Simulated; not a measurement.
# NiGd6Li2, r2SCAN +U: a self-consistent calculation at fixed positions

Program: an electronic-structure code (development build), plane waves with its own PAW datasets. The cell is a known structure type with other elements put in, at an estimated volume. It was generated, and needn't be a real material.

## Input

Lengths are in Å, energies in eV and positions fractional. Keys for the starting density, mixing and convergence are left out.

```yaml
crystal:
  lattice:
    - [3.12979976, 5.42097197, 0.0]
    - [-3.12979976, 5.42097197, 0.0]
    - [0.0, 0.0, 5.8229898]
  atoms:
    - { symbol: Ni, position: [0.0, 0.0, 0.0] }
    - { symbol: Gd, position: [0.329, 0.671, 0.259] }
    - { symbol: Gd, position: [0.0, 0.329, 0.259] }
    - { symbol: Gd, position: [0.671, 0.0, 0.259] }
    - { symbol: Gd, position: [0.0, 0.671, 0.741] }
    - { symbol: Gd, position: [0.671, 0.329, 0.741] }
    - { symbol: Gd, position: [0.329, 0.0, 0.741] }
    - { symbol: Li, position: [0.3333, 0.3334, 0.5] }
    - { symbol: Li, position: [0.6667, 0.6666, 0.5] }
kpoints:
  mp_grid: { grid: [4, 4, 3], shift: [0.0, 0.0, 0.5] }
magnetization:
  spin_polarized: true
scf:
  occupations: { method: fermi_dirac }
hamiltonian:
  pseudopotentials: { kind: paw }
  xc: r2scan
  hubbard:
    projectors: all-electron-ortho-atomic
    sites:
      - { species: Gd, l: f, u_eff: 6.38 }
      - { species: Ni, l: d, u_eff: 6.21 }
basis:
  ecutwfc: 500
```

## Result

- Free energy: -62323.1603 eV per cell, -6924.7956 eV per atom (its zero depends on the PAW datasets)
- Energy extrapolated to zero smearing: -62323.0394 eV per cell
- Valence electrons: 132
- k-points at the start of the run: 17
- Spin: collinear
- Total spin moment of the cell: about 50.0 μB

Electrons near each atom are the smooth valence density's integral over a sphere (radii in Å: Ni 1.38, Gd 1.40, Li 1.40). The spheres may overlap, only waves up to 11 Å⁻¹ are summed, and the values aren't ionic charges. The spin moments are the program's own, from other spheres that don't overlap.

| Atom | Electrons | Spin moment, μB |
|---|---|---|
| Ni 1 | 18.24 | 0.09 |
| Gd 2 | 15.91 | 7.27 |
| Gd 3 | 15.91 | 7.27 |
| Gd 4 | 15.91 | 7.27 |
| Gd 5 | 15.91 | 7.27 |
| Gd 6 | 15.91 | 7.27 |
| Gd 7 | 15.91 | 7.27 |
| Li 8 | 3.62 | 0.45 |
| Li 9 | 3.62 | 0.45 |

Long-wave Fourier components of the smooth valence density, as its integral over the cell times exp(-iG·r), in electrons:

| h k l | d, Å | Re | Im |
|---|---|---|---|
| 0 0 1 | 5.823 | 6.43 | 0.00 |
| 0 1 0 | 5.421 | 15.4 | 0.00 |
| 1 0 0 | 5.421 | 15.4 | 0.00 |
| 1 1 0 | 5.421 | 15.4 | 0.00 |
| 0 1 1 | 3.968 | 17.5 | 0.00 |
| 0 1 -1 | 3.968 | 17.5 | 0.00 |
| 1 0 1 | 3.968 | 17.5 | 0.00 |
| 1 0 -1 | 3.968 | 17.5 | 0.00 |
| 1 1 1 | 3.968 | 17.5 | 0.00 |
| 1 1 -1 | 3.968 | 17.5 | 0.00 |
| 1 -1 0 | 3.130 | -14.2 | 0.00 |
| 1 2 0 | 3.130 | -14.2 | 0.00 |
| 2 1 0 | 3.130 | -14.2 | 0.00 |
| 0 0 2 | 2.912 | -43.0 | 0.00 |

This state isn't known to be the ground state.
